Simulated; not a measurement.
# Ba2YO6Re, PBE: a self-consistent calculation at fixed positions

Program: an electronic-structure code (development build), plane waves with its own PAW datasets. The cell is strained, with displaced atoms. It was generated, and needn't be a real material.

## Input

Lengths are in Å, energies in eV and positions fractional. Keys for the starting density, mixing and convergence are left out.

```yaml
crystal:
  lattice:
    - [0.025161, 4.049074, 4.076719]
    - [4.151895, -0.073272, 4.175153]
    - [4.155086, 4.150698, -0.076463]
  atoms:
    - { symbol: Ba, position: [0.261522, 0.295768, 0.209532] }
    - { symbol: Ba, position: [0.786723, 0.761116, 0.71313] }
    - { symbol: "Y", position: [0.476662, 0.511083, 0.51458] }
    - { symbol: O, position: [0.726507, 0.269525, 0.271122] }
    - { symbol: O, position: [0.258251, 0.770456, 0.21406] }
    - { symbol: O, position: [0.246967, 0.755071, 0.761993] }
    - { symbol: O, position: [0.746606, 0.247871, 0.758068] }
    - { symbol: O, position: [0.260791, 0.257244, 0.778936] }
    - { symbol: O, position: [0.717468, 0.780893, 0.25141] }
    - { symbol: Re, position: [0.998545, 0.997172, 0.010492] }
kpoints:
  mp_grid: { grid: [4, 4, 4], shift: [0.0, 0.0, 0.5] }
magnetization:
  spin_polarized: false
scf:
  occupations: { method: fermi_dirac }
  lower_state_search: "off"
hamiltonian:
  pseudopotentials: { kind: paw }
  xc: pbe
basis:
  ecutwfc: 420
```

## Result

- Free energy: -30029.1892 eV per cell, -3002.9189 eV per atom (its zero depends on the PAW datasets)
- Energy extrapolated to zero smearing: -30029.0915 eV per cell
- Valence electrons: 82
- k-points at the start of the run: 32
- Spin: not polarised

Electrons near each atom are the smooth valence density's integral over a sphere (radii in Å: Ba 1.40, Y 1.40, O 0.95, Re 1.40). The spheres may overlap, only waves up to 11 Å⁻¹ are summed, and the values aren't ionic charges.

| Atom | Electrons |
|---|---|
| Ba 1 | 7.42 |
| Ba 2 | 7.39 |
| Y 3 | 9.91 |
| O 4 | 5.69 |
| O 5 | 5.74 |
| O 6 | 5.74 |
| O 7 | 5.68 |
| O 8 | 5.72 |
| O 9 | 5.67 |
| Re 10 | 13.78 |

Long-wave Fourier components of the smooth valence density, as its integral over the cell times exp(-iG·r), in electrons:

| h k l | d, Å | Re | Im |
|---|---|---|---|
| 0 0 1 | 4.858 | 5.75 | 0.08 |
| 0 1 0 | 4.853 | 3.20 | 0.78 |
| 1 1 1 | 4.740 | 2.27 | -0.08 |
| 1 0 0 | 4.702 | 1.88 | -1.28 |
| 1 1 0 | 4.161 | 17.8 | 4.27 |
| 0 1 1 | 4.141 | 17.1 | -2.40 |
| 1 0 1 | 4.134 | 17.2 | -2.45 |
| 0 1 -1 | 2.997 | 10.9 | -0.25 |
| 1 2 1 | 2.943 | 11.0 | 1.20 |
| 1 1 2 | 2.936 | 10.5 | -1.56 |
| 1 0 -1 | 2.927 | 10.1 | -4.71 |
| 1 -1 0 | 2.915 | 10.2 | 1.06 |
| 2 1 1 | 2.873 | 10.5 | -0.49 |
| 1 2 0 | 2.538 | 3.90 | -0.14 |

This state isn't known to be the ground state.
